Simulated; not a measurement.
# MnSi2Ni4, BLYP: a self-consistent calculation at fixed positions

Program: an electronic-structure code (development build), plane waves with its own PAW datasets. The cell is a crystal's, with a point defect. It was generated, and needn't be a real material.

## Input

Lengths are in Å, energies in eV and positions fractional. Keys for the starting density, mixing and convergence are left out.

```yaml
crystal:
  lattice:
    - [-5.932222, 2.749251, 2.726271]
    - [3.038056, 0.047116, 2.823045]
    - [3.046042, 2.869981, 0.039131]
  atoms:
    - { symbol: Mn, position: [0.74658, 0.257003, 0.277065] }
    - { symbol: Si, position: [0.995423, 0.044949, 0.970475] }
    - { symbol: Si, position: [0.487726, 0.537039, 0.447497] }
    - { symbol: Ni, position: [0.14832, 0.403671, 0.386346] }
    - { symbol: Ni, position: [0.595362, 0.820035, 0.88604] }
    - { symbol: Ni, position: [0.382154, 0.155426, 0.091642] }
    - { symbol: Ni, position: [0.865459, 0.636054, 0.594985] }
kpoints:
  mp_grid: { grid: [3, 5, 5], shift: [0.0, 0.5, 0.5] }
magnetization:
  spin_polarized: false
scf:
  occupations: { method: fermi_dirac }
  lower_state_search: "off"
hamiltonian:
  pseudopotentials: { kind: paw }
  xc: blyp
basis:
  ecutwfc: 420
```

## Result

- Free energy: -28578.3062 eV per cell, -4082.6152 eV per atom (its zero depends on the PAW datasets)
- Energy extrapolated to zero smearing: -28578.1299 eV per cell
- Valence electrons: 95
- k-points at the start of the run: 38
- Spin: not polarised

Electrons near each atom are the smooth valence density's integral over a sphere (radii in Å: Mn 1.40, Si 1.40, Ni 1.38). The spheres may overlap, only waves up to 11 Å⁻¹ are summed, and the values aren't ionic charges.

| Atom | Electrons |
|---|---|
| Mn 1 | 14.71 |
| Si 2 | 3.44 |
| Si 3 | 3.72 |
| Ni 4 | 17.66 |
| Ni 5 | 17.88 |
| Ni 6 | 17.76 |
| Ni 7 | 17.82 |

Long-wave Fourier components of the smooth valence density, as its integral over the cell times exp(-iG·r), in electrons:

| h k l | d, Å | Re | Im |
|---|---|---|---|
| 1 0 0 | 6.521 | -5.43 | 10.8 |
| 1 -1 -1 | 3.630 | 4.70 | -13.0 |
| 0 0 1 | 3.438 | -1.74 | -11.0 |
| 0 1 0 | 3.398 | -7.65 | -7.43 |
| 0 1 1 | 3.373 | -6.40 | 1.50 |
| 1 0 -1 | 3.314 | -16.2 | -2.63 |
| 1 -1 0 | 3.303 | -2.70 | 0.24 |
| 2 0 0 | 3.261 | -7.70 | 1.24 |
| 2 -1 -1 | 3.002 | -42.1 | 3.68 |
| 1 0 1 | 2.827 | -40.3 | -4.99 |
| 1 1 0 | 2.788 | -38.0 | 0.13 |
| 2 -1 0 | 2.638 | 2.67 | -9.93 |
| 2 0 -1 | 2.630 | 11.0 | -12.8 |
| 1 1 1 | 2.609 | 7.61 | -14.7 |

This state isn't known to be the ground state.
